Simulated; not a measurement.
# O4H8, r2SCAN: a self-consistent calculation at fixed positions

Program: an electronic-structure code (development build), plane waves with its own PAW datasets. The cell matches entry 1566643 of the Crystallography Open Database, at 0.983 times its volume per atom.

## Input

Lengths are in Å, energies in eV and positions fractional. Keys for the starting density, mixing and convergence are left out.

```yaml
crystal:
  lattice:
    - [0.0, 4.641601, 0.0]
    - [4.641601, 0.0, 0.0]
    - [2.320801, 2.320801, -3.385019]
  atoms:
    - { symbol: O, position: [0.3571, 0.1071, 0.7858] }
    - { symbol: O, position: [0.1071, 0.3571, 0.2858] }
    - { symbol: O, position: [0.6429, 0.8929, 0.2142] }
    - { symbol: O, position: [0.8929, 0.6429, 0.7142] }
    - { symbol: H, position: [0.6092, 0.1935, 0.613] }
    - { symbol: H, position: [0.1935, 0.2778, 0.113] }
    - { symbol: H, position: [0.2778, 0.1935, 0.613] }
    - { symbol: H, position: [0.1935, 0.6092, 0.113] }
    - { symbol: H, position: [0.3908, 0.8065, 0.387] }
    - { symbol: H, position: [0.8065, 0.3908, 0.887] }
    - { symbol: H, position: [0.7222, 0.8065, 0.387] }
    - { symbol: H, position: [0.8065, 0.7222, 0.887] }
kpoints:
  mp_grid: { grid: [5, 5, 5], shift: [0.0, 0.0, 0.5] }
magnetization:
  spin_polarized: false
scf:
  occupations: { method: fermi_dirac }
  lower_state_search: "off"
hamiltonian:
  pseudopotentials: { kind: paw }
  xc: r2scan
basis:
  ecutwfc: 500
```

## Result

- Free energy: -2403.8184 eV per cell, -200.3182 eV per atom (its zero depends on the PAW datasets)
- Energy extrapolated to zero smearing: -2403.8184 eV per cell
- Valence electrons: 32
- k-points at the start of the run: 18
- Spin: not polarised

Electrons near each atom are the smooth valence density's integral over a sphere (radii in Å: O 0.95, H 0.66). The spheres may overlap, only waves up to 11 Å⁻¹ are summed, and the values aren't ionic charges.

| Atom | Electrons |
|---|---|
| O 1 | 6.04 |
| O 2 | 6.04 |
| O 3 | 6.04 |
| O 4 | 6.04 |
| H 5 | 1.06 |
| H 6 | 1.06 |
| H 7 | 1.06 |
| H 8 | 1.06 |
| H 9 | 1.06 |
| H 10 | 1.06 |
| H 11 | 1.06 |
| H 12 | 1.06 |

Long-wave Fourier components of the smooth valence density, as the integral over the cell of the density times exp(-iG·r), in electrons:

| h k l | d, Å | Re | Im |
|---|---|---|---|
| 0 1 0 | 3.828 | 1.26 | 0.00 |
| 1 0 0 | 3.828 | 1.26 | 0.00 |
| 0 1 1 | 3.828 | 1.26 | 0.00 |
| 1 0 1 | 3.828 | -1.26 | 0.00 |
| 1 1 0 | 2.356 | -15.7 | 0.00 |
| 1 -1 1 | 2.356 | 15.7 | 0.00 |
| 1 -1 -1 | 2.356 | -15.7 | 0.00 |
| 1 1 2 | 2.356 | 15.7 | 0.00 |
| 0 2 1 | 2.321 | 15.6 | 0.00 |
| 2 0 1 | 2.321 | -15.6 | 0.00 |
| 0 1 2 | 2.030 | 1.41 | 0.00 |
| 0 1 -1 | 2.030 | 1.41 | 0.00 |
| 1 0 2 | 2.030 | 1.41 | 0.00 |
| 1 0 -1 | 2.030 | -1.41 | 0.00 |

This state isn't known to be the ground state.
